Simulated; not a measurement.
# F2Cs2Br6, r2SCAN with spin-orbit coupling: a self-consistent calculation at fixed positions

Program: an electronic-structure code (development build), plane waves with its own PAW datasets. The cell is a known structure type with other elements put in, at an estimated volume. It was generated, and needn't be a real material.

## Input

Lengths are in Å, energies in eV and positions fractional. Keys for the starting density, mixing and convergence are left out.

```yaml
crystal:
  lattice:
    - [7.440206, 0.0, 0.0]
    - [-3.720103, 6.443411, 0.0]
    - [0.0, 0.0, 6.307302]
  atoms:
    - { symbol: F, position: [0.0, 0.0, 0.0] }
    - { symbol: F, position: [0.0, 0.0, 0.5] }
    - { symbol: Cs, position: [0.3333, 0.6667, 0.75] }
    - { symbol: Cs, position: [0.6666, 0.3333, 0.25] }
    - { symbol: Br, position: [0.1666, 0.3332, 0.25] }
    - { symbol: Br, position: [0.8334, 0.1666, 0.75] }
    - { symbol: Br, position: [0.6668, 0.8334, 0.25] }
    - { symbol: Br, position: [0.8334, 0.6668, 0.75] }
    - { symbol: Br, position: [0.1666, 0.8334, 0.25] }
    - { symbol: Br, position: [0.3332, 0.1666, 0.75] }
kpoints:
  mp_grid: { grid: [3, 3, 3], shift: [0.0, 0.0, 0.0] }
magnetization:
  noncollinear: true
  spin_orbit: true
scf:
  occupations: { method: gaussian, width: 0.0165 }
hamiltonian:
  pseudopotentials: { kind: paw_fr }
  xc: r2scan
basis:
  ecutwfc: 500
```

## Result

- Free energy: -29701.5141 eV per cell, -2970.1514 eV per atom (its zero depends on the PAW datasets)
- Energy extrapolated to zero smearing: -29701.5133 eV per cell
- Valence electrons: 74
- k-points at the start of the run: 8
- Spin: spinor wavefunctions, with every site's spin moment under 0.01 μB

Electrons near each atom are the smooth valence density's integral over a sphere (radii in Å: F 0.96, Cs 1.40, Br 1.40). The spheres may overlap, only waves up to 11 Å⁻¹ are summed, and the values aren't ionic charges.

| Atom | Electrons |
|---|---|
| F 1 | 6.49 |
| F 2 | 6.49 |
| Cs 3 | 6.68 |
| Cs 4 | 6.68 |
| Br 5 | 5.82 |
| Br 6 | 5.82 |
| Br 7 | 5.82 |
| Br 8 | 5.82 |
| Br 9 | 5.82 |
| Br 10 | 5.82 |

Long-wave Fourier components of the smooth valence density, as its integral over the cell times exp(-iG·r), in electrons:

| h k l | d, Å | Re | Im |
|---|---|---|---|
| 0 1 0 | 6.443 | 12.3 | 0.00 |
| 1 0 0 | 6.443 | 12.3 | 0.00 |
| 1 -1 0 | 6.443 | 12.3 | 0.00 |
| 0 1 1 | 4.507 | -1.03 | 0.00 |
| 0 1 -1 | 4.507 | 1.03 | 0.00 |
| 1 0 1 | 4.507 | 1.03 | 0.00 |
| 1 0 -1 | 4.507 | -1.03 | 0.00 |
| 1 -1 1 | 4.507 | -1.03 | 0.00 |
| 1 -1 -1 | 4.507 | 1.03 | 0.00 |
| 1 1 0 | 3.720 | 12.4 | 0.00 |
| 1 -2 0 | 3.720 | 12.4 | 0.00 |
| 2 -1 0 | 3.720 | 12.4 | 0.01 |
| 0 2 0 | 3.222 | -1.76 | 0.00 |
| 2 0 0 | 3.222 | -1.76 | 0.00 |

A later search on this cell and these settings reached a state 41 meV per atom lower, so the state above isn't the ground state.
